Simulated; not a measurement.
# Yb4Mg4Pd4, PBE: a self-consistent calculation at fixed positions

Program: an electronic-structure code (development build), plane waves with its own PAW datasets. The cell is strained, with displaced atoms. It was generated, and needn't be a real material.

## Input

Lengths are in Å, energies in eV and positions fractional. Keys for the starting density, mixing and convergence are left out.

```yaml
crystal:
  lattice:
    - [6.951832, 0.144718, 0.075189]
    - [0.084184, 4.105984, 0.026543]
    - [0.087672, 0.053205, 8.782231]
  atoms:
    - { symbol: Yb, position: [0.0459, 0.237293, 0.665698] }
    - { symbol: Yb, position: [0.463269, 0.750719, 0.166312] }
    - { symbol: Yb, position: [0.543268, 0.241256, 0.831217] }
    - { symbol: Yb, position: [0.956289, 0.748666, 0.330788] }
    - { symbol: Mg, position: [0.127893, 0.275849, 0.070088] }
    - { symbol: Mg, position: [0.344392, 0.747266, 0.560838] }
    - { symbol: Mg, position: [0.63098, 0.238027, 0.459313] }
    - { symbol: Mg, position: [0.869592, 0.758167, 0.951056] }
    - { symbol: Pd, position: [0.284334, 0.243237, 0.373794] }
    - { symbol: Pd, position: [0.225681, 0.786397, 0.863271] }
    - { symbol: Pd, position: [0.749443, 0.266727, 0.130207] }
    - { symbol: Pd, position: [0.728832, 0.727321, 0.637426] }
kpoints:
  mp_grid: { grid: [3, 5, 2], shift: [0.5, 0.0, 0.5] }
magnetization:
  spin_polarized: false
scf:
  occupations: { method: fermi_dirac }
  lower_state_search: "off"
hamiltonian:
  pseudopotentials: { kind: paw }
  xc: pbe
basis:
  ecutwfc: 420
```

## Result

- Free energy: -90773.9293 eV per cell, -7564.4941 eV per atom (its zero depends on the PAW datasets)
- Energy extrapolated to zero smearing: -90773.6909 eV per cell
- Valence electrons: 208
- k-points at the start of the run: 15
- Spin: not polarised

Electrons near each atom are the smooth valence density's integral over a sphere (radii in Å: Yb 1.40, Mg 1.40, Pd 1.40). The spheres may overlap, only waves up to 11 Å⁻¹ are summed, and the values aren't ionic charges.

| Atom | Electrons |
|---|---|
| Yb 1 | 22.09 |
| Yb 2 | 22.08 |
| Yb 3 | 22.07 |
| Yb 4 | 22.04 |
| Mg 5 | 9.08 |
| Mg 6 | 9.16 |
| Mg 7 | 9.16 |
| Mg 8 | 9.14 |
| Pd 9 | 17.39 |
| Pd 10 | 17.37 |
| Pd 11 | 17.39 |
| Pd 12 | 17.37 |

Long-wave Fourier components of the smooth valence density, as its integral over the cell times exp(-iG·r), in electrons:

| h k l | d, Å | Re | Im |
|---|---|---|---|
| 0 0 1 | 8.780 | -0.64 | 1.18 |
| 1 0 0 | 6.946 | -2.36 | 0.22 |
| 1 0 1 | 5.503 | -12.0 | 4.10 |
| 1 0 -1 | 5.394 | -14.4 | 1.46 |
| 0 0 2 | 4.390 | -20.4 | -4.00 |
| 0 1 0 | 4.103 | 2.40 | -0.21 |
| 1 0 2 | 3.746 | 21.9 | 0.43 |
| 0 1 1 | 3.734 | 14.2 | 5.71 |
| 0 1 -1 | 3.700 | -13.1 | -2.63 |
| 1 0 -2 | 3.677 | -21.2 | -0.33 |
| 1 1 0 | 3.598 | -0.25 | -1.38 |
| 2 0 0 | 3.473 | 7.35 | -4.23 |
| 1 -1 0 | 3.471 | -0.01 | -9.02 |
| 1 1 1 | 3.354 | 23.6 | 2.35 |

This state isn't known to be the ground state.
